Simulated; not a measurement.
# Nb7, r2SCAN: a self-consistent calculation at fixed positions

Program: an electronic-structure code (development build), plane waves with its own PAW datasets. The cell is a slab in vacuum. It was generated, and needn't be a real material.

## Input

Lengths are in Å, energies in eV and positions fractional. Keys for the starting density, mixing and convergence are left out.

```yaml
crystal:
  lattice:
    - [2.971048, 0.0, 0.0]
    - [-1.018671, -2.741666, 0.0]
    - [0.0, 0.0, 30.29411474]
  atoms:
    - { symbol: Nb, position: [0.248751, 0.823188, 0.28058255] }
    - { symbol: Nb, position: [0.807275, 0.364258, 0.35362105] }
    - { symbol: Nb, position: [0.298242, 0.910926, 0.42472733] }
    - { symbol: Nb, position: [0.839273, 0.463356, 0.49684786] }
    - { symbol: Nb, position: [0.371568, 0.024061, 0.57722823] }
    - { symbol: Nb, position: [0.883691, 0.601786, 0.64821004] }
    - { symbol: Nb, position: [0.389831, 0.139968, 0.71941745] }
kpoints:
  mp_grid: { grid: [6, 7, 1], shift: [0.5, 0.0, 0.0] }
magnetization:
  spin_polarized: false
scf:
  occupations: { method: gaussian, width: 0.0615 }
  lower_state_search: "off"
hamiltonian:
  pseudopotentials: { kind: paw }
  xc: r2scan
efield:
  axis: 3
  dipole_correction: true
basis:
  ecutwfc: 500
```

## Result

- Free energy: -31942.8788 eV per cell, -4563.2684 eV per atom (its zero depends on the PAW datasets)
- Energy extrapolated to zero smearing: -31942.8722 eV per cell
- Valence electrons: 91
- k-points at the start of the run: 21
- Spin: not polarised

Electrons near each atom are the smooth valence density's integral over a sphere (radii in Å: Nb 1.40). The spheres may overlap, only waves up to 11 Å⁻¹ are summed, and the values aren't ionic charges.

| Atom | Electrons |
|---|---|
| Nb 1 | 11.30 |
| Nb 2 | 11.52 |
| Nb 3 | 11.56 |
| Nb 4 | 11.42 |
| Nb 5 | 11.44 |
| Nb 6 | 11.57 |
| Nb 7 | 11.33 |

Long-wave Fourier components of the smooth valence density, as its integral over the cell times exp(-iG·r), in electrons:

| h k l | d, Å | Re | Im |
|---|---|---|---|
| 0 0 1 | 30.294 | -56.3 | -0.03 |
| 0 0 2 | 15.147 | -3.22 | 0.40 |
| 0 0 3 | 10.098 | 20.6 | -1.06 |
| 0 0 4 | 7.574 | 0.61 | 1.57 |
| 0 0 5 | 6.059 | -10.9 | -1.64 |
| 0 0 6 | 5.049 | -2.38 | 1.41 |
| 0 0 7 | 4.328 | 8.93 | -1.35 |
| 0 0 8 | 3.787 | 2.92 | 1.65 |
| 0 0 9 | 3.366 | -9.75 | -2.05 |
| 0 0 10 | 3.029 | -0.62 | 2.05 |
| 1 0 0 | 2.785 | -0.68 | -5.19 |
| 1 0 1 | 2.773 | -2.41 | -3.91 |
| 1 0 -1 | 2.773 | 0.35 | 3.83 |
| 0 0 11 | 2.754 | 6.97 | -1.44 |

This state isn't known to be the ground state.
